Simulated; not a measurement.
# Na2O8Pt6, r2SCAN: a self-consistent calculation at fixed positions

Program: an electronic-structure code (development build), plane waves with its own PAW datasets. The cell is disordered. It was generated, and needn't be a real material.

## Input

Lengths are in Å, energies in eV and positions fractional. Keys for the starting density, mixing and convergence are left out.

```yaml
crystal:
  lattice:
    - [6.272609, 0.408185, 0.318249]
    - [0.384636, 5.205358, -0.053861]
    - [1.501363, 1.091471, 5.995947]
  atoms:
    - { symbol: Na, position: [0.438442, 0.312571, 0.09108] }
    - { symbol: Na, position: [0.779414, 0.658187, 0.093417] }
    - { symbol: O, position: [0.278423, 0.752893, 0.117411] }
    - { symbol: O, position: [0.83328, 0.67268, 0.446452] }
    - { symbol: O, position: [0.402549, 0.95411, 0.546807] }
    - { symbol: O, position: [0.138693, 0.053411, 0.175714] }
    - { symbol: O, position: [0.255532, 0.639976, 0.881996] }
    - { symbol: O, position: [0.775123, 0.089303, 0.90832] }
    - { symbol: O, position: [0.361343, 0.240575, 0.621295] }
    - { symbol: O, position: [0.592078, 0.759173, 0.66071] }
    - { symbol: Pt, position: [0.660196, 0.348426, 0.648033] }
    - { symbol: Pt, position: [0.72972, 0.067716, 0.335373] }
    - { symbol: Pt, position: [0.065319, 0.279229, 0.879046] }
    - { symbol: Pt, position: [0.072202, 0.337853, 0.451942] }
    - { symbol: Pt, position: [0.384174, 0.615846, 0.429455] }
    - { symbol: Pt, position: [0.053793, 0.878675, 0.685368] }
kpoints:
  mp_grid: { grid: [3, 4, 3], shift: [0.0, 0.0, 0.5] }
magnetization:
  spin_polarized: false
scf:
  occupations: { method: fermi_dirac }
  lower_state_search: "off"
hamiltonian:
  pseudopotentials: { kind: paw }
  xc: r2scan
basis:
  ecutwfc: 500
```

## Result

- Free energy: -82714.0594 eV per cell, -5169.6287 eV per atom (its zero depends on the PAW datasets)
- Energy extrapolated to zero smearing: -82713.8684 eV per cell
- Valence electrons: 174
- k-points at the start of the run: 19
- Spin: not polarised

Electrons near each atom are the smooth valence density's integral over a sphere (radii in Å: Na 1.40, O 0.95, Pt 1.40). The spheres may overlap, only waves up to 11 Å⁻¹ are summed, and the values aren't ionic charges.

| Atom | Electrons |
|---|---|
| Na 1 | 8.62 |
| Na 2 | 8.52 |
| O 3 | 5.42 |
| O 4 | 5.58 |
| O 5 | 5.64 |
| O 6 | 5.47 |
| O 7 | 5.48 |
| O 8 | 5.59 |
| O 9 | 5.69 |
| O 10 | 5.48 |
| Pt 11 | 17.24 |
| Pt 12 | 16.94 |
| Pt 13 | 17.04 |
| Pt 14 | 17.17 |
| Pt 15 | 17.23 |
| Pt 16 | 17.05 |

Long-wave Fourier components of the smooth valence density, as its integral over the cell times exp(-iG·r), in electrons:

| h k l | d, Å | Re | Im |
|---|---|---|---|
| 1 0 0 | 5.984 | 8.54 | -4.31 |
| 0 0 1 | 5.925 | -29.6 | 10.2 |
| 0 1 0 | 5.113 | -3.72 | -14.9 |
| 1 0 1 | 4.963 | 14.0 | 7.30 |
| 0 1 1 | 4.191 | 9.46 | -3.46 |
| 1 1 0 | 4.071 | 16.4 | 0.42 |
| 1 1 1 | 3.977 | 3.04 | 10.2 |
| 1 -1 0 | 3.727 | 5.26 | 16.8 |
| 1 0 -1 | 3.721 | 5.29 | -12.4 |
| 0 1 -1 | 3.615 | -2.07 | -1.70 |
| 1 -1 1 | 3.254 | 20.0 | -4.33 |
| 1 -1 -1 | 3.064 | -6.91 | -6.06 |
| 2 0 1 | 3.035 | 11.7 | 17.8 |
| 1 0 2 | 3.012 | -2.93 | 8.96 |

This state isn't known to be the ground state.
